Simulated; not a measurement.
# TbPd3B, PBE: a self-consistent calculation at fixed positions

Program: an electronic-structure code (development build), plane waves with its own PAW datasets. The cell is a known structure type with other elements put in, at an estimated volume. It was generated, and needn't be a real material.

## Input

Lengths are in Å, energies in eV and positions fractional. Keys for the starting density, mixing and convergence are left out.

```yaml
crystal:
  lattice:
    - [4.168491, 0.0, 0.0]
    - [0.0, 4.168491, 0.0]
    - [0.0, 0.0, 4.168491]
  atoms:
    - { symbol: Tb, position: [0.0, 0.0, 0.0] }
    - { symbol: Pd, position: [0.0, 0.5, 0.5] }
    - { symbol: Pd, position: [0.5, 0.0, 0.5] }
    - { symbol: Pd, position: [0.5, 0.5, 0.0] }
    - { symbol: B, position: [0.5, 0.5, 0.5] }
kpoints:
  mp_grid: { grid: [4, 4, 4], shift: [0.5, 0.5, 0.5] }
magnetization:
  spin_polarized: false
scf:
  occupations: { method: fermi_dirac }
  lower_state_search: "off"
hamiltonian:
  pseudopotentials: { kind: paw }
  xc: pbe
basis:
  ecutwfc: 420
```

## Result

- Free energy: -31015.5752 eV per cell, -6203.1150 eV per atom (its zero depends on the PAW datasets)
- Energy extrapolated to zero smearing: -31015.1112 eV per cell
- Valence electrons: 76
- k-points at the start of the run: 4
- Spin: not polarised

Electrons near each atom are the smooth valence density's integral over a sphere (radii in Å: Tb 1.40, Pd 1.40, B 1.15). The spheres may overlap, only waves up to 11 Å⁻¹ are summed, and the values aren't ionic charges.

| Atom | Electrons |
|---|---|
| Tb 1 | 17.02 |
| Pd 2 | 17.64 |
| Pd 3 | 17.64 |
| Pd 4 | 17.64 |
| B 5 | 3.41 |

Long-wave Fourier components of the smooth valence density, as its integral over the cell times exp(-iG·r), in electrons:

| h k l | d, Å | Re | Im |
|---|---|---|---|
| 0 0 1 | 4.168 | -1.89 | 0.00 |
| 0 1 0 | 4.168 | -1.89 | 0.00 |
| 1 0 0 | 4.168 | -1.89 | 0.00 |
| 0 1 1 | 2.948 | 1.32 | 0.00 |
| 0 1 -1 | 2.948 | 1.32 | 0.00 |
| 1 0 1 | 2.948 | 1.32 | 0.00 |
| 1 0 -1 | 2.948 | 1.32 | 0.00 |
| 1 1 0 | 2.948 | 1.32 | 0.00 |
| 1 -1 0 | 2.948 | 1.32 | 0.00 |
| 1 1 1 | 2.407 | 36.9 | 0.00 |
| 1 1 -1 | 2.407 | 36.9 | 0.00 |
| 1 -1 1 | 2.407 | 36.9 | 0.00 |
| 1 -1 -1 | 2.407 | 36.9 | 0.00 |
| 0 0 2 | 2.084 | 32.2 | 0.00 |

This state isn't known to be the ground state.
